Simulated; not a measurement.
# Sb2Ho6Fe, PBE: a self-consistent calculation at fixed positions

Program: an electronic-structure code (development build), plane waves with its own PAW datasets. The cell is strained, with displaced atoms. It was generated, and needn't be a real material.

## Input

Lengths are in Å, energies in eV and positions fractional. Keys for the starting density, mixing and convergence are left out.

```yaml
crystal:
  lattice:
    - [8.038266, 0.016173, -0.095315]
    - [-4.005127, 6.856115, 0.037536]
    - [-0.048807, -0.005984, 4.165417]
  atoms:
    - { symbol: Sb, position: [0.338185, 0.690496, 0.983433] }
    - { symbol: Sb, position: [0.66109, 0.343046, 0.008613] }
    - { symbol: Ho, position: [0.626094, 0.007208, 0.511767] }
    - { symbol: Ho, position: [0.408165, 0.403988, 0.513767] }
    - { symbol: Ho, position: [0.002327, 0.617286, 0.491522] }
    - { symbol: Fe, position: [0.011759, 0.006342, 0.48824] }
    - { symbol: Ho, position: [0.258793, 0.020599, 0.990648] }
    - { symbol: Ho, position: [0.756701, 0.771637, 0.033637] }
    - { symbol: Ho, position: [0.00625, 0.222483, 0.043107] }
kpoints:
  mp_grid: { grid: [3, 3, 4], shift: [0.0, 0.0, 0.5] }
magnetization:
  spin_polarized: false
scf:
  occupations: { method: fermi_dirac }
  lower_state_search: "off"
hamiltonian:
  pseudopotentials: { kind: paw }
  xc: pbe
basis:
  ecutwfc: 420
```

## Result

- Free energy: -85355.7566 eV per cell, -9483.9730 eV per atom (its zero depends on the PAW datasets)
- Energy extrapolated to zero smearing: -85353.8147 eV per cell
- Valence electrons: 172
- k-points at the start of the run: 18
- Spin: not polarised

Electrons near each atom are the smooth valence density's integral over a sphere (radii in Å: Sb 1.40, Ho 1.40, Fe 1.40). The spheres may overlap, only waves up to 11 Å⁻¹ are summed, and the values aren't ionic charges.

| Atom | Electrons |
|---|---|
| Sb 1 | 13.31 |
| Sb 2 | 13.33 |
| Ho 3 | 19.00 |
| Ho 4 | 18.99 |
| Ho 5 | 18.96 |
| Fe 6 | 15.74 |
| Ho 7 | 19.11 |
| Ho 8 | 19.12 |
| Ho 9 | 19.14 |

Long-wave Fourier components of the smooth valence density, as its integral over the cell times exp(-iG·r), in electrons:

| h k l | d, Å | Re | Im |
|---|---|---|---|
| 1 0 0 | 6.948 | 9.30 | 1.01 |
| 1 -1 0 | 6.923 | 16.6 | -0.73 |
| 0 1 0 | 6.864 | 16.7 | -0.51 |
| 0 0 1 | 4.165 | 8.14 | -5.52 |
| 2 -1 0 | 4.018 | -3.18 | -2.58 |
| 1 1 0 | 3.983 | 2.03 | 5.10 |
| 1 -2 0 | 3.970 | 3.33 | 15.1 |
| 1 0 -1 | 3.607 | -5.98 | 5.92 |
| 1 -1 -1 | 3.599 | 0.88 | 4.21 |
| 0 1 -1 | 3.565 | 6.98 | -0.46 |
| 0 1 1 | 3.556 | 5.22 | -1.78 |
| 1 -1 1 | 3.539 | 5.80 | -4.21 |
| 1 0 1 | 3.538 | 4.25 | -10.3 |
| 2 0 0 | 3.474 | 9.32 | -1.83 |

This state isn't known to be the ground state.
